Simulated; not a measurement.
# Sc4Ga4, a composed functional: a self-consistent calculation at fixed positions

Program: an electronic-structure code (development build), plane waves with its own PAW datasets. The cell is disordered. It was generated, and needn't be a real material.

## Input

Lengths are in Å, energies in eV and positions fractional. Keys for the starting density, mixing and convergence are left out.

```yaml
crystal:
  lattice:
    - [5.311678, 0.961543, 0.295097]
    - [1.427997, 6.019581, -0.525604]
    - [-0.684614, -1.523192, 5.372464]
  atoms:
    - { symbol: Sc, position: [0.801341, 0.027549, 0.026062] }
    - { symbol: Sc, position: [0.87362, 0.150593, 0.589598] }
    - { symbol: Sc, position: [0.427823, 0.969211, 0.392406] }
    - { symbol: Sc, position: [0.911117, 0.593517, 0.526257] }
    - { symbol: Ga, position: [0.695858, 0.614937, 0.9542] }
    - { symbol: Ga, position: [0.288251, 0.795791, 0.741148] }
    - { symbol: Ga, position: [0.43267, 0.401727, 0.380244] }
    - { symbol: Ga, position: [0.199931, 0.635756, 0.108102] }
kpoints:
  mp_grid: { grid: [4, 4, 4], shift: [0.5, 0.5, 0.5] }
magnetization:
  spin_polarized: false
scf:
  occupations: { method: fermi_dirac }
  lower_state_search: "off"
hamiltonian:
  pseudopotentials: { kind: paw }
  xc: { exchange: r2scan, correlation: pbesol }
basis:
  ecutwfc: 500
```

## Result

- Free energy: -23757.9628 eV per cell, -2969.7454 eV per atom (its zero depends on the PAW datasets)
- Energy extrapolated to zero smearing: -23757.8533 eV per cell
- Valence electrons: 96
- k-points at the start of the run: 32
- Spin: not polarised

Electrons near each atom are the smooth valence density's integral over a sphere (radii in Å: Sc 1.40, Ga 1.40). The spheres may overlap, only waves up to 11 Å⁻¹ are summed, and the values aren't ionic charges.

| Atom | Electrons |
|---|---|
| Sc 1 | 9.60 |
| Sc 2 | 9.68 |
| Sc 3 | 9.59 |
| Sc 4 | 9.57 |
| Ga 5 | 12.32 |
| Ga 6 | 12.33 |
| Ga 7 | 12.45 |
| Ga 8 | 12.09 |

Long-wave Fourier components of the smooth valence density, as its integral over the cell times exp(-iG·r), in electrons:

| h k l | d, Å | Re | Im |
|---|---|---|---|
| 0 1 0 | 5.332 | -6.72 | 18.3 |
| 0 0 1 | 5.221 | -3.64 | -1.15 |
| 1 0 0 | 4.966 | -4.72 | -0.28 |
| 0 1 -1 | 4.651 | 5.49 | 9.65 |
| 1 1 0 | 4.613 | 13.7 | 4.52 |
| 1 1 -1 | 4.055 | -13.0 | -4.56 |
| 1 0 1 | 3.664 | -3.09 | 14.9 |
| 1 0 -1 | 3.535 | 8.97 | -2.17 |
| 0 1 1 | 3.202 | -10.0 | 19.7 |
| 1 -1 0 | 3.094 | -9.46 | 2.07 |
| 1 1 1 | 3.063 | 20.8 | 7.21 |
| 1 2 -1 | 2.988 | 12.7 | 7.54 |
| 1 -1 1 | 2.978 | 4.73 | 2.44 |
| 1 2 0 | 2.842 | 13.7 | -8.82 |

This state isn't known to be the ground state.
